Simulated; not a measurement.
# LiPb, a composed functional: a self-consistent calculation at fixed positions

Program: an electronic-structure code (development build), plane waves with its own PAW datasets. The cell is a crystal's, with a point defect. It was generated, and needn't be a real material.

## Input

Lengths are in Å, energies in eV and positions fractional. Keys for the starting density, mixing and convergence are left out.

```yaml
crystal:
  lattice:
    - [3.533757, 0.000831, 0.002931]
    - [0.000831, 3.530845, -0.001191]
    - [0.002931, -0.001191, 3.527894]
  atoms:
    - { symbol: Li, position: [0.960214, 0.008934, 0.041374] }
    - { symbol: Pb, position: [0.528329, 0.444999, 0.505303] }
kpoints:
  mp_grid: { grid: [5, 5, 5], shift: [0.0, 0.0, 0.0] }
magnetization:
  spin_polarized: false
scf:
  occupations: { method: fermi_dirac, width: 0.0514 }
  lower_state_search: "off"
hamiltonian:
  pseudopotentials: { kind: paw }
  xc: { exchange: { rpw86: 0.34, rpbe: 0.66 }, correlation: pbe }
basis:
  ecutwfc: 420
```

## Result

- Free energy: -12151.0174 eV per cell, -6075.5087 eV per atom (its zero depends on the PAW datasets)
- Energy extrapolated to zero smearing: -12151.0129 eV per cell
- Valence electrons: 17
- k-points at the start of the run: 63
- Spin: not polarised

Electrons near each atom are the smooth valence density's integral over a sphere (radii in Å: Li 1.40, Pb 1.40). The spheres may overlap, only waves up to 11 Å⁻¹ are summed, and the values aren't ionic charges.

| Atom | Electrons |
|---|---|
| Li 1 | 2.67 |
| Pb 2 | 12.05 |

Long-wave Fourier components of the smooth valence density, as its integral over the cell times exp(-iG·r), in electrons:

| h k l | d, Å | Re | Im |
|---|---|---|---|
| 1 0 0 | 3.534 | -6.64 | 2.05 |
| 0 1 0 | 3.531 | -6.20 | -3.07 |
| 0 0 1 | 3.528 | -6.77 | -0.23 |
| 1 0 1 | 2.499 | 7.50 | -1.27 |
| 1 1 0 | 2.498 | 7.52 | 1.32 |
| 1 -1 0 | 2.497 | 6.73 | -2.49 |
| 0 1 -1 | 2.497 | 7.17 | 2.54 |
| 0 1 1 | 2.495 | 7.23 | 1.32 |
| 1 0 -1 | 2.495 | 7.33 | -0.06 |
| 1 -1 1 | 2.040 | -2.21 | 2.39 |
| 1 1 1 | 2.039 | -2.84 | -0.69 |
| 1 1 -1 | 2.038 | -2.94 | -0.21 |
| 1 -1 -1 | 2.037 | -2.59 | 2.86 |
| 2 0 0 | 1.767 | 4.36 | -0.51 |

This state isn't known to be the ground state.
